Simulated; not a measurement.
# Pb2Fe2O6, PBE +U: a self-consistent calculation at fixed positions

Program: an electronic-structure code (development build), plane waves with its own PAW datasets. The cell is a known structure type with other elements put in, then strained and with its atoms displaced. It was generated, and needn't be a real material.

## Input

Lengths are in Å, energies in eV and positions fractional. Keys for the starting density, mixing and convergence are left out.

```yaml
crystal:
  lattice:
    - [3.378005, 0.084453, 0.013608]
    - [-1.615864, 2.857547, -0.002483]
    - [0.049796, 0.018257, 12.239485]
  atoms:
    - { symbol: Pb, position: [0.026433, 0.030565, 0.004825] }
    - { symbol: Pb, position: [0.026261, 0.035683, 0.493803] }
    - { symbol: Fe, position: [0.683443, 0.342653, 0.240353], spin: 4.0 }
    - { symbol: Fe, position: [0.334453, 0.673786, 0.752863], spin: 4.0 }
    - { symbol: O, position: [0.649263, 0.349252, 0.086376] }
    - { symbol: O, position: [0.33915, 0.702293, 0.581406] }
    - { symbol: O, position: [0.627691, 0.304153, 0.412396] }
    - { symbol: O, position: [0.295278, 0.685819, 0.91581] }
    - { symbol: O, position: [0.968085, 0.976132, 0.264833] }
    - { symbol: O, position: [0.025727, 0.012541, 0.745058] }
kpoints:
  mp_grid: { grid: [6, 6, 2], shift: [0.5, 0.0, 0.5] }
magnetization:
  spin_polarized: true
scf:
  occupations: { method: gaussian, width: 0.0593 }
hamiltonian:
  pseudopotentials: { kind: paw }
  xc: pbe
  hubbard:
    projectors: all-electron-ortho-atomic
    sites: [{ species: Fe, l: d, u_eff: 2.96 }]
basis:
  ecutwfc: 420
```

## Result

- Free energy: -36168.4268 eV per cell, -3616.8427 eV per atom (its zero depends on the PAW datasets)
- Energy extrapolated to zero smearing: -36168.4243 eV per cell
- Valence electrons: 96
- k-points at the start of the run: 36
- Spin: collinear
- Total spin moment of the cell: about 8.7 μB

Electrons near each atom are the smooth valence density's integral over a sphere (radii in Å: Pb 1.40, Fe 1.40, O 0.95). The spheres may overlap, only waves up to 11 Å⁻¹ are summed, and the values aren't ionic charges. The spin moments are the program's own, from other spheres that don't overlap.

| Atom | Electrons | Spin moment, μB |
|---|---|---|
| Pb 1 | 12.34 | -0.04 |
| Pb 2 | 12.28 | -0.02 |
| Fe 3 | 16.09 | 3.51 |
| Fe 4 | 15.92 | 3.55 |
| O 5 | 5.78 | 0.02 |
| O 6 | 5.69 | 0.01 |
| O 7 | 5.73 | 0.01 |
| O 8 | 5.74 | -0.01 |
| O 9 | 5.75 | 0.31 |
| O 10 | 5.75 | 0.32 |

Long-wave Fourier components of the smooth valence density, as its integral over the cell times exp(-iG·r), in electrons:

| h k l | d, Å | Re | Im |
|---|---|---|---|
| 0 0 1 | 12.239 | 0.46 | -1.14 |
| 0 0 2 | 6.120 | -5.84 | -0.17 |
| 0 0 3 | 4.080 | -1.22 | -2.30 |
| 0 0 4 | 3.060 | 36.5 | 0.85 |
| 1 0 0 | 2.982 | 3.92 | -2.86 |
| 1 0 1 | 2.903 | 29.0 | -0.02 |
| 0 1 0 | 2.897 | 4.78 | -1.53 |
| 1 0 -1 | 2.892 | -28.0 | 0.66 |
| 1 -1 0 | 2.854 | 1.77 | -1.42 |
| 0 1 1 | 2.821 | -27.9 | 1.20 |
| 0 1 -1 | 2.817 | 23.5 | -1.03 |
| 1 -1 1 | 2.783 | -25.5 | -3.05 |
| 1 -1 -1 | 2.777 | 23.7 | 0.46 |
| 1 0 2 | 2.690 | 12.4 | -2.23 |

This state isn't known to be the ground state.
